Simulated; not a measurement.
# Au12Pr12In12, a composed functional: a self-consistent calculation at fixed positions

Program: an electronic-structure code (development build), plane waves with its own PAW datasets. The cell is a slab in vacuum. It was generated, and needn't be a real material.

## Input

Lengths are in Å, energies in eV and positions fractional. Keys for the starting density, mixing and convergence are left out.

```yaml
crystal:
  lattice:
    - [4.220124, 0.0, 0.0]
    - [-0.365902, 12.992057, 0.0]
    - [0.0, 0.0, 31.42637454]
  atoms:
    - { symbol: Au, position: [0.999333, 0.646255, 0.33403837] }
    - { symbol: Au, position: [0.048519, 0.155378, 0.4543699] }
    - { symbol: Au, position: [0.054882, 0.660221, 0.57906888] }
    - { symbol: Au, position: [0.071519, 0.165208, 0.70581123] }
    - { symbol: Au, position: [0.021299, 0.983221, 0.33638915] }
    - { symbol: Au, position: [0.032815, 0.481817, 0.4549916] }
    - { symbol: Au, position: [0.067842, 0.994712, 0.57744744] }
    - { symbol: Au, position: [0.079532, 0.493468, 0.70062057] }
    - { symbol: Au, position: [0.534296, 0.3137, 0.33384979] }
    - { symbol: Au, position: [0.553057, 0.819413, 0.45468161] }
    - { symbol: Au, position: [0.557587, 0.323601, 0.58100461] }
    - { symbol: Au, position: [0.572137, 0.832742, 0.70205687] }
    - { symbol: Pr, position: [0.496834, 0.103893, 0.2806085] }
    - { symbol: Pr, position: [0.540582, 0.599816, 0.40494927] }
    - { symbol: Pr, position: [0.526108, 0.111852, 0.52479341] }
    - { symbol: Pr, position: [0.550444, 0.625368, 0.65067725] }
    - { symbol: Pr, position: [0.523544, 0.806646, 0.31190487] }
    - { symbol: Pr, position: [0.539499, 0.320969, 0.43374159] }
    - { symbol: Pr, position: [0.539603, 0.83318, 0.55557227] }
    - { symbol: Pr, position: [0.578522, 0.339418, 0.68113578] }
    - { symbol: Pr, position: [0.514093, 0.525673, 0.28235738] }
    - { symbol: Pr, position: [0.53917, 0.029271, 0.40433789] }
    - { symbol: Pr, position: [0.557075, 0.534528, 0.5269935] }
    - { symbol: Pr, position: [0.581264, 0.039419, 0.65238996] }
    - { symbol: In, position: [0.012359, 0.438042, 0.36221587] }
    - { symbol: In, position: [0.072299, 0.945103, 0.48563872] }
    - { symbol: In, position: [0.04468, 0.448331, 0.60932677] }
    - { symbol: In, position: [0.084423, 0.960164, 0.7286999] }
    - { symbol: In, position: [0.027099, 0.31214, 0.27047345] }
    - { symbol: In, position: [0.027443, 0.816831, 0.39344422] }
    - { symbol: In, position: [0.070202, 0.323008, 0.51820778] }
    - { symbol: In, position: [0.078354, 0.822429, 0.64164957] }
    - { symbol: In, position: [0.042436, 0.203374, 0.36346187] }
    - { symbol: In, position: [0.039502, 0.694792, 0.48387003] }
    - { symbol: In, position: [0.058434, 0.202346, 0.60654889] }
    - { symbol: In, position: [0.082353, 0.71389, 0.72952655] }
kpoints:
  mp_grid: { grid: [4, 2, 1], shift: [0.0, 0.5, 0.0] }
magnetization:
  spin_polarized: false
scf:
  occupations: { method: methfessel_paxton, width: 0.0263 }
  lower_state_search: "off"
hamiltonian:
  pseudopotentials: { kind: paw }
  xc:
    exchange: { pbe: { weight: 1.0, kappa: 0.878, mu: 0.2384 } }
    correlation: pbe
efield:
  axis: 3
  dipole_correction: true
  amplitude: -0.088
basis:
  ecutwfc: 420
```

## Result

- Free energy: -309041.8759 eV per cell, -8584.4966 eV per atom (its zero depends on the PAW datasets)
- Energy extrapolated to zero smearing: -309041.8749 eV per cell
- Valence electrons: 540
- k-points at the start of the run: 4
- Spin: not polarised

Electrons near each atom are the smooth valence density's integral over a sphere (radii in Å: Au 1.40, Pr 1.40, In 1.40). The spheres may overlap, only waves up to 11 Å⁻¹ are summed, and the values aren't ionic charges.

| Atom | Electrons |
|---|---|
| Au 1 | 17.97 |
| Au 2 | 17.97 |
| Au 3 | 17.93 |
| Au 4 | 17.82 |
| Au 5 | 17.92 |
| Au 6 | 17.98 |
| Au 7 | 17.96 |
| Au 8 | 17.87 |
| Au 9 | 18.03 |
| Au 10 | 17.97 |
| Au 11 | 18.00 |
| Au 12 | 18.00 |
| Pr 13 | 10.38 |
| Pr 14 | 10.45 |
| Pr 15 | 10.45 |
| Pr 16 | 10.43 |
| Pr 17 | 10.40 |
| Pr 18 | 10.46 |
| Pr 19 | 10.43 |
| Pr 20 | 10.41 |
| Pr 21 | 10.40 |
| Pr 22 | 10.43 |
| Pr 23 | 10.42 |
| Pr 24 | 10.41 |
| In 25 | 11.62 |
| In 26 | 11.59 |
| In 27 | 11.58 |
| In 28 | 11.46 |
| In 29 | 11.46 |
| In 30 | 11.57 |
| In 31 | 11.55 |
| In 32 | 11.58 |
| In 33 | 11.62 |
| In 34 | 11.57 |
| In 35 | 11.58 |
| In 36 | 11.45 |

Long-wave Fourier components of the smooth valence density, as its integral over the cell times exp(-iG·r), in electrons:

| h k l | d, Å | Re | Im |
|---|---|---|---|
| 0 0 1 | 31.426 | -349 | 11.3 |
| 0 0 2 | 15.713 | 8.99 | 1.73 |
| 0 1 0 | 12.992 | 0.11 | -3.04 |
| 0 1 1 | 12.007 | -21.2 | 14.3 |
| 0 1 -1 | 12.007 | 23.2 | -10.7 |
| 0 0 3 | 10.476 | 117 | -18.5 |
| 0 1 2 | 10.013 | 2.24 | -0.68 |
| 0 1 -2 | 10.013 | -3.30 | 2.13 |
| 0 1 3 | 8.155 | 20.3 | -16.9 |
| 0 1 -3 | 8.155 | -29.5 | 11.2 |
| 0 0 4 | 7.857 | -11.2 | 5.83 |
| 0 1 4 | 6.723 | -7.84 | 12.1 |
| 0 1 -4 | 6.723 | 23.5 | -2.09 |
| 0 2 0 | 6.496 | -10.4 | 14.1 |

This state isn't known to be the ground state.
